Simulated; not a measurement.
# I2Ag2, B3LYP: a self-consistent calculation at fixed positions

Program: an electronic-structure code (development build), plane waves with its own PAW datasets. The cell is a known structure type with other elements put in, then strained and with its atoms displaced. It was generated, and needn't be a real material.

## Input

Lengths are in Å, energies in eV and positions fractional. Keys for the starting density, mixing and convergence are left out.

```yaml
crystal:
  lattice:
    - [4.466946, 0.005761, -0.052433]
    - [-2.228484, 3.793206, 0.078625]
    - [-0.086253, 0.099549, 7.268096]
  atoms:
    - { symbol: I, position: [0.347048, 0.688832, 0.988152] }
    - { symbol: I, position: [0.678268, 0.349647, 0.506603] }
    - { symbol: Ag, position: [0.355391, 0.679173, 0.376981] }
    - { symbol: Ag, position: [0.666584, 0.316139, 0.873626] }
kpoints:
  mp_grid: { grid: [3, 3, 2], shift: [0, 0, 0] }
magnetization:
  spin_polarized: false
scf:
  occupations: { method: fermi_dirac, width: 0.0769 }
hamiltonian:
  pseudopotentials: { kind: paw }
  xc: b3lyp
basis:
  ecutwfc: 420
```

## Result

The hybrid ran on the mesh above. Its free energy and density were then corrected to a 5×5×3 mesh, by adding the change that a BLYP run showed between the two meshes.

- Free energy: -30265.4215 eV per cell, -7566.3554 eV per atom (its zero depends on the PAW datasets)
- Valence electrons: 72
- k-points at the start of the run: 10
- Spin: not polarised

Electrons near each atom are the smooth valence density's integral over a sphere (radii in Å: I 1.40, Ag 1.40). The spheres may overlap, only waves up to 11 Å⁻¹ are summed, and the values aren't ionic charges.

| Atom | Electrons |
|---|---|
| I 1 | 15.26 |
| I 2 | 15.24 |
| Ag 3 | 18.11 |
| Ag 4 | 18.23 |

Long-wave Fourier components of the smooth valence density, as its integral over the cell times exp(-iG·r), in electrons:

| h k l | d, Å | Re | Im |
|---|---|---|---|
| 0 0 1 | 7.264 | -0.29 | 2.04 |
| 1 0 0 | 3.854 | -28.6 | 2.10 |
| 1 -1 0 | 3.844 | -27.5 | 0.77 |
| 0 1 0 | 3.795 | -23.7 | 1.23 |
| 0 0 2 | 3.632 | 23.4 | 29.2 |
| 1 -1 -1 | 3.447 | -18.4 | 4.86 |
| 1 0 -1 | 3.414 | 15.5 | -3.44 |
| 0 1 1 | 3.402 | 19.9 | 1.30 |
| 1 0 1 | 3.396 | -16.1 | -2.78 |
| 1 -1 1 | 3.350 | 14.0 | 0.39 |
| 0 1 -1 | 3.326 | -14.3 | 2.00 |
| 1 -1 -2 | 2.687 | -6.43 | 12.4 |
| 0 1 2 | 2.661 | -10.4 | -8.22 |
| 1 0 -2 | 2.652 | -9.98 | 13.6 |

This state isn't known to be the ground state.
